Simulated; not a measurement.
# PBa, r2SCAN: a self-consistent calculation at fixed positions

Program: an electronic-structure code (development build), plane waves with its own PAW datasets. The system is an isolated atom, molecule or cluster in a periodic box.

## Input

Lengths are in Å, energies in eV and positions fractional. Keys for the starting density, mixing and convergence are left out.

```yaml
crystal:
  lattice:
    - [12.633149, 0.0, 0.0]
    - [0.0, 13.319731, 0.0]
    - [0.0, 0.0, 10.249523]
  atoms:
    - { symbol: P, position: [0.132868, 0.091969, 0.839591] }
    - { symbol: Ba, position: [0.004115, 0.230341, 0.016333] }
kpoints:
  mp_grid: { grid: [1, 1, 1], shift: [0.0, 0.0, 0.0] }
magnetization:
  spin_polarized: false
scf:
  occupations: { method: fermi_dirac }
  lower_state_search: "off"
hamiltonian:
  pseudopotentials: { kind: paw }
  xc: r2scan
basis:
  ecutwfc: 500
```

## Result

- Free energy: -6720.0840 eV per cell, -3360.0420 eV per atom (its zero depends on the PAW datasets)
- Energy extrapolated to zero smearing: -6719.9668 eV per cell
- Valence electrons: 15
- k-points at the start of the run: 1
- Spin: not polarised

Electrons near each atom are the smooth valence density's integral over a sphere (radii in Å: P 1.39, Ba 1.40). The spheres may overlap, only waves up to 11 Å⁻¹ are summed, and the values aren't ionic charges.

| Atom | Electrons |
|---|---|
| P 1 | 3.98 |
| Ba 2 | 7.34 |

Long-wave Fourier components of the smooth valence density, as its integral over the cell times exp(-iG·r), in electrons:

| h k l | d, Å | Re | Im |
|---|---|---|---|
| 0 1 0 | 13.320 | 5.60 | -11.6 |
| 1 0 0 | 12.633 | 12.3 | -4.19 |
| 0 0 1 | 10.249 | 11.1 | 3.53 |
| 1 1 0 | 9.166 | 1.59 | -13.2 |
| 1 -1 0 | 9.166 | 6.13 | 6.80 |
| 0 1 1 | 8.123 | 4.66 | -5.84 |
| 0 1 -1 | 8.123 | 1.71 | -12.6 |
| 1 0 1 | 7.959 | 12.6 | -0.19 |
| 1 0 -1 | 7.959 | 6.53 | -4.11 |
| 1 1 1 | 6.832 | 4.07 | -9.33 |
| 1 1 -1 | 6.832 | -1.85 | -10.4 |
| 1 -1 1 | 6.832 | 5.12 | 10.4 |
| 1 -1 -1 | 6.832 | 1.93 | 2.90 |
| 0 2 0 | 6.660 | -5.44 | -5.89 |

This state isn't known to be the ground state.
